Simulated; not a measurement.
# Sn3La, PBE: a self-consistent calculation at fixed positions

Program: an electronic-structure code (development build), plane waves with its own PAW datasets. The cell is a known structure type with other elements put in, at an estimated volume. It was generated, and needn't be a real material.

## Input

Lengths are in Å, energies in eV and positions fractional. Keys for the starting density, mixing and convergence are left out.

```yaml
crystal:
  lattice:
    - [4.564514, 0.0, 0.0]
    - [0.0, 4.564514, 0.0]
    - [0.0, 0.0, 4.564514]
  atoms:
    - { symbol: Sn, position: [0.0, 0.5, 0.5] }
    - { symbol: Sn, position: [0.5, 0.0, 0.5] }
    - { symbol: Sn, position: [0.5, 0.5, 0.0] }
    - { symbol: La, position: [0.0, 0.0, 0.0] }
kpoints:
  mp_grid: { grid: [4, 4, 4], shift: [0.0, 0.0, 0.0] }
magnetization:
  spin_polarized: false
scf:
  occupations: { method: cold, width: 0.2273 }
  lower_state_search: "off"
hamiltonian:
  pseudopotentials: { kind: paw }
  xc: pbe
basis:
  ecutwfc: 420
```

## Result

- Free energy: -24324.4402 eV per cell, -6081.1101 eV per atom (its zero depends on the PAW datasets)
- Energy extrapolated to zero smearing: -24324.4339 eV per cell
- Valence electrons: 53
- k-points at the start of the run: 10
- Spin: not polarised

Electrons near each atom are the smooth valence density's integral over a sphere (radii in Å: Sn 1.40, La 1.40). The spheres may overlap, only waves up to 11 Å⁻¹ are summed, and the values aren't ionic charges.

| Atom | Electrons |
|---|---|
| Sn 1 | 12.33 |
| Sn 2 | 12.33 |
| Sn 3 | 12.33 |
| La 4 | 8.42 |

Long-wave Fourier components of the smooth valence density, as its integral over the cell times exp(-iG·r), in electrons:

| h k l | d, Å | Re | Im |
|---|---|---|---|
| 0 0 1 | 4.564 | -3.87 | 0.00 |
| 0 1 0 | 4.564 | -3.87 | 0.00 |
| 1 0 0 | 4.564 | -3.87 | 0.00 |
| 0 1 1 | 3.228 | -4.19 | 0.00 |
| 0 1 -1 | 3.228 | -4.19 | 0.00 |
| 1 0 1 | 3.228 | -4.19 | 0.00 |
| 1 0 -1 | 3.228 | -4.19 | 0.00 |
| 1 1 0 | 3.228 | -4.19 | 0.00 |
| 1 -1 0 | 3.228 | -4.19 | 0.00 |
| 1 1 1 | 2.635 | 24.7 | 0.00 |
| 1 1 -1 | 2.635 | 24.7 | 0.00 |
| 1 -1 1 | 2.635 | 24.7 | 0.00 |
| 1 -1 -1 | 2.635 | 24.7 | 0.00 |
| 0 0 2 | 2.282 | 20.6 | 0.00 |

This state isn't known to be the ground state.
